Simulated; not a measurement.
# ZrHAu2Mg2, B3LYP: a self-consistent calculation at fixed positions

Program: an electronic-structure code (development build), plane waves with its own PAW datasets. The cell is a crystal's, with a point defect. It was generated, and needn't be a real material.

## Input

Lengths are in Å, energies in eV and positions fractional. Keys for the starting density, mixing and convergence are left out.

```yaml
crystal:
  lattice:
    - [3.976494, -0.014617, 0.046013]
    - [-0.014617, 3.990313, -0.015589]
    - [0.071723, -0.0243, 6.146357]
  atoms:
    - { symbol: Zr, position: [0.266063, 0.258097, 0.718739] }
    - { symbol: H, position: [0.757399, 0.748597, 0.277048] }
    - { symbol: Au, position: [0.750192, 0.250087, 0.99231] }
    - { symbol: Au, position: [0.230736, 0.758635, 0.006046] }
    - { symbol: Mg, position: [0.24823, 0.25854, 0.336478] }
    - { symbol: Mg, position: [0.759577, 0.736317, 0.666913] }
kpoints:
  mp_grid: { grid: [3, 3, 2], shift: [0, 0, 0] }
magnetization:
  spin_polarized: false
scf:
  occupations: { method: gaussian, width: 0.0202 }
hamiltonian:
  pseudopotentials: { kind: paw }
  xc: b3lyp
basis:
  ecutwfc: 420
```

## Result

The hybrid ran on the mesh above. Its free energy and density were then corrected to a 5×5×3 mesh, by adding the change that a BLYP run showed between the two meshes.

- Free energy: -34388.6989 eV per cell, -5731.4498 eV per atom (its zero depends on the PAW datasets)
- Valence electrons: 71
- k-points at the start of the run: 10
- Spin: not polarised

Electrons near each atom are the smooth valence density's integral over a sphere (radii in Å: Zr 1.40, H 0.66, Au 1.40, Mg 1.40). The spheres may overlap, only waves up to 11 Å⁻¹ are summed, and the values aren't ionic charges.

| Atom | Electrons |
|---|---|
| Zr 1 | 10.43 |
| H 2 | 0.54 |
| Au 3 | 18.18 |
| Au 4 | 18.13 |
| Mg 5 | 9.10 |
| Mg 6 | 9.20 |

Long-wave Fourier components of the smooth valence density, as its integral over the cell times exp(-iG·r), in electrons:

| h k l | d, Å | Re | Im |
|---|---|---|---|
| 0 0 1 | 6.145 | 22.3 | 9.13 |
| 0 1 0 | 3.990 | -0.77 | -6.91 |
| 1 0 0 | 3.976 | 1.58 | -6.74 |
| 1 0 1 | 3.374 | -5.22 | 0.96 |
| 0 1 -1 | 3.358 | 5.64 | 1.88 |
| 0 1 1 | 3.335 | -3.06 | 0.72 |
| 1 0 -1 | 3.303 | 7.98 | 1.77 |
| 0 0 2 | 3.072 | 10.7 | -1.51 |
| 1 -1 0 | 2.826 | -2.27 | -2.77 |
| 1 1 0 | 2.806 | 2.34 | 1.63 |
| 1 -1 1 | 2.590 | -26.4 | 2.51 |
| 1 1 1 | 2.563 | 27.3 | -3.48 |
| 1 -1 -1 | 2.547 | -28.6 | -5.35 |
| 1 1 -1 | 2.542 | 27.6 | 4.37 |

This state isn't known to be the ground state.
